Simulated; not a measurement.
# CoS4Mo2, PBE +U: a self-consistent calculation at fixed positions

Program: an electronic-structure code (development build), plane waves with its own PAW datasets. The cell is strained, with displaced atoms. It was generated, and needn't be a real material.

## Input

Lengths are in Å, energies in eV and positions fractional. Keys for the starting density, mixing and convergence are left out.

```yaml
crystal:
  lattice:
    - [-0.044506, 3.357425, 0.027586]
    - [3.602917, -1.685436, 5.018376]
    - [2.614573, -0.082173, -4.926047]
  atoms:
    - { symbol: Co, position: [0.011977, 0.014506, 0.007522] }
    - { symbol: S, position: [0.36238, 0.732032, 0.031445] }
    - { symbol: S, position: [0.633553, 0.283642, 0.993412] }
    - { symbol: S, position: [0.12449, 0.217736, 0.459041] }
    - { symbol: S, position: [0.88452, 0.800321, 0.571148] }
    - { symbol: Mo, position: [0.281072, 0.519659, 0.32438] }
    - { symbol: Mo, position: [0.754569, 0.482068, 0.705482] }
kpoints:
  mp_grid: { grid: [6, 3, 4], shift: [0.0, 0.5, 0.0] }
magnetization:
  spin_polarized: true
scf:
  occupations: { method: fermi_dirac, width: 0.0355 }
hamiltonian:
  pseudopotentials: { kind: paw }
  xc: pbe
  hubbard:
    projectors: atomic
    sites:
      - { species: Co, l: d, u: 4.59, j: 0.72 }
      - { species: Mo, l: d, u: 2.44, j: 0.63 }
    double_counting: amf
basis:
  ecutwfc: 420
```

## Result

- Free energy: -18650.8272 eV per cell, -2664.4039 eV per atom (its zero depends on the PAW datasets)
- Energy extrapolated to zero smearing: -18650.8212 eV per cell
- Valence electrons: 69
- k-points at the start of the run: 38
- Spin: collinear
- Total spin moment of the cell: about 1.3 μB

Electrons near each atom are the smooth valence density's integral over a sphere (radii in Å: Co 1.39, S 1.32, Mo 1.40). The spheres may overlap, only waves up to 11 Å⁻¹ are summed, and the values aren't ionic charges. The spin moments are the program's own, from other spheres that don't overlap.

| Atom | Electrons | Spin moment, μB |
|---|---|---|
| Co 1 | 16.94 | 1.27 |
| S 2 | 5.60 | -0.02 |
| S 3 | 5.67 | -0.02 |
| S 4 | 5.82 | -0.01 |
| S 5 | 5.75 | -0.01 |
| Mo 6 | 13.11 | 0.02 |
| Mo 7 | 13.12 | -0.02 |

Long-wave Fourier components of the smooth valence density, as its integral over the cell times exp(-iG·r), in electrons:

| h k l | d, Å | Re | Im |
|---|---|---|---|
| 0 1 0 | 5.521 | -6.65 | -1.33 |
| 0 0 1 | 4.984 | 7.45 | 0.15 |
| 0 1 -1 | 4.970 | 18.9 | -0.19 |
| 1 -1 0 | 3.226 | 13.7 | 0.17 |
| 1 0 0 | 3.196 | 11.9 | -1.00 |
| 0 1 1 | 3.077 | 16.8 | -2.00 |
| 0 2 -1 | 3.067 | 10.8 | -1.92 |
| 1 0 -1 | 2.912 | 21.7 | -1.03 |
| 1 -1 1 | 2.840 | 20.2 | -2.90 |
| 0 1 -2 | 2.788 | 19.5 | 1.63 |
| 0 2 0 | 2.761 | 17.4 | -1.46 |
| 1 -1 -1 | 2.593 | -7.05 | 0.04 |
| 1 1 -1 | 2.558 | 5.14 | -0.89 |
| 1 -2 1 | 2.538 | 5.02 | 3.22 |

This state isn't known to be the ground state.
